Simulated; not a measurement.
# Pr2Rh2N6, r2SCAN: a self-consistent calculation at fixed positions

Program: an electronic-structure code (development build), plane waves with its own PAW datasets. The cell is a known structure type with other elements put in, then strained and with its atoms displaced. It was generated, and needn't be a real material.

## Input

Lengths are in Å, energies in eV and positions fractional. Keys for the starting density, mixing and convergence are left out.

```yaml
crystal:
  lattice:
    - [2.81412, 1.547832, 4.612367]
    - [-2.899525, 1.747849, 4.593581]
    - [0.130517, -3.337156, 4.617932]
  atoms:
    - { symbol: Pr, position: [0.266428, 0.251091, 0.247604] }
    - { symbol: Pr, position: [0.753859, 0.752294, 0.744056] }
    - { symbol: Rh, position: [0.985858, 0.998751, 0.008536] }
    - { symbol: Rh, position: [0.517956, 0.492177, 0.49226] }
    - { symbol: "N", position: [0.699521, 0.804508, 0.23325] }
    - { symbol: "N", position: [0.245168, 0.704005, 0.804363] }
    - { symbol: "N", position: [0.804745, 0.240207, 0.706502] }
    - { symbol: "N", position: [0.316041, 0.187835, 0.746309] }
    - { symbol: "N", position: [0.742341, 0.313355, 0.199658] }
    - { symbol: "N", position: [0.198801, 0.737876, 0.316333] }
kpoints:
  mp_grid: { grid: [4, 4, 4], shift: [0.0, 0.5, 0.5] }
magnetization:
  spin_polarized: false
scf:
  occupations: { method: fermi_dirac, width: 0.0378 }
  lower_state_search: standard
hamiltonian:
  pseudopotentials: { kind: paw }
  xc: r2scan
total_charge: 1
basis:
  ecutwfc: 500
```

## Result

- Free energy: -29047.9918 eV per cell, -2904.7992 eV per atom (its zero depends on the PAW datasets)
- Energy extrapolated to zero smearing: -29047.9555 eV per cell
- Valence electrons: 89
- k-points at the start of the run: 32
- Spin: not polarised

Electrons near each atom are the smooth valence density's integral over a sphere (radii in Å: Pr 1.40, Rh 1.40, N 1.02). The spheres may overlap, only waves up to 11 Å⁻¹ are summed, and the values aren't ionic charges.

| Atom | Electrons |
|---|---|
| Pr 1 | 10.14 |
| Pr 2 | 10.17 |
| Rh 3 | 16.69 |
| Rh 4 | 16.74 |
| N 5 | 4.77 |
| N 6 | 4.70 |
| N 7 | 4.70 |
| N 8 | 4.67 |
| N 9 | 4.80 |
| N 10 | 4.67 |

Long-wave Fourier components of the smooth valence density, as its integral over the cell times exp(-iG·r), in electrons:

| h k l | d, Å | Re | Im |
|---|---|---|---|
| 0 1 0 | 4.775 | 0.24 | -0.32 |
| 0 0 1 | 4.690 | 0.00 | -1.16 |
| 1 1 1 | 4.608 | 0.36 | 0.71 |
| 1 0 0 | 4.543 | -0.98 | 2.84 |
| 1 0 1 | 4.123 | 17.1 | 1.23 |
| 1 1 0 | 4.027 | 17.2 | 2.12 |
| 0 1 1 | 3.941 | 17.2 | 1.61 |
| 0 1 -1 | 2.958 | 24.3 | -0.61 |
| 1 -1 0 | 2.852 | 22.7 | -1.79 |
| 1 2 1 | 2.850 | 24.5 | 0.71 |
| 1 1 2 | 2.846 | 24.4 | 1.46 |
| 2 1 1 | 2.809 | 23.9 | -0.81 |
| 1 0 -1 | 2.784 | 22.1 | -0.40 |
| 1 -1 1 | 2.513 | 0.12 | 0.94 |

This state isn't known to be the ground state.
